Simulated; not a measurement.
# SeRb2, r2SCAN: a self-consistent calculation at fixed positions

Program: an electronic-structure code (development build), plane waves with its own PAW datasets. The cell matches entry 1535077 of the Crystallography Open Database, at 0.970 times its volume per atom.

## Input

Lengths are in Å, energies in eV and positions fractional. Keys for the starting density, mixing and convergence are left out.

```yaml
crystal:
  lattice:
    - [0.0, 3.96875963, 3.96875963]
    - [3.96875963, 0.0, 3.96875963]
    - [3.96875963, 3.96875963, 0.0]
  atoms:
    - { symbol: Se, position: [0.0, 0.0, 0.0] }
    - { symbol: Rb, position: [0.25, 0.25, 0.25] }
    - { symbol: Rb, position: [0.75, 0.75, 0.75] }
kpoints:
  mp_grid: { grid: [4, 4, 4], shift: [0.0, 0.0, 0.0] }
magnetization:
  spin_polarized: false
scf:
  occupations: { method: tetrahedron }
  lower_state_search: "off"
hamiltonian:
  pseudopotentials: { kind: paw }
  xc: r2scan
basis:
  ecutwfc: 500
```

## Result

- Free energy: -12037.8913 eV per cell, -4012.6304 eV per atom (its zero depends on the PAW datasets)
- Valence electrons: 34
- k-points at the start of the run: 8
- Spin: not polarised

Electrons near each atom are the smooth valence density's integral over a sphere (radii in Å: Se 1.40, Rb 1.40). The spheres may overlap, only waves up to 11 Å⁻¹ are summed, and the values aren't ionic charges.

| Atom | Electrons |
|---|---|
| Se 1 | 15.00 |
| Rb 2 | 7.48 |
| Rb 3 | 7.48 |

Long-wave Fourier components of the smooth valence density, as its integral over the cell times exp(-iG·r), in electrons:

| h k l | d, Å | Re | Im |
|---|---|---|---|
| 0 0 1 | 4.583 | 13.7 | 0.00 |
| 0 1 0 | 4.583 | 13.7 | 0.00 |
| 1 0 0 | 4.583 | 13.7 | 0.00 |
| 1 1 1 | 4.583 | 13.7 | 0.00 |
| 0 1 1 | 3.969 | 1.74 | 0.00 |
| 1 0 1 | 3.969 | 1.74 | 0.00 |
| 1 1 0 | 3.969 | 1.74 | 0.00 |
| 0 1 -1 | 2.806 | 18.0 | 0.00 |
| 1 0 -1 | 2.806 | 18.0 | 0.00 |
| 1 1 2 | 2.806 | 18.0 | 0.00 |
| 1 2 1 | 2.806 | 18.0 | 0.00 |
| 1 -1 0 | 2.806 | 18.0 | 0.00 |
| 2 1 1 | 2.806 | 18.0 | 0.00 |
| 1 1 -1 | 2.393 | 9.07 | 0.00 |

This state isn't known to be the ground state.
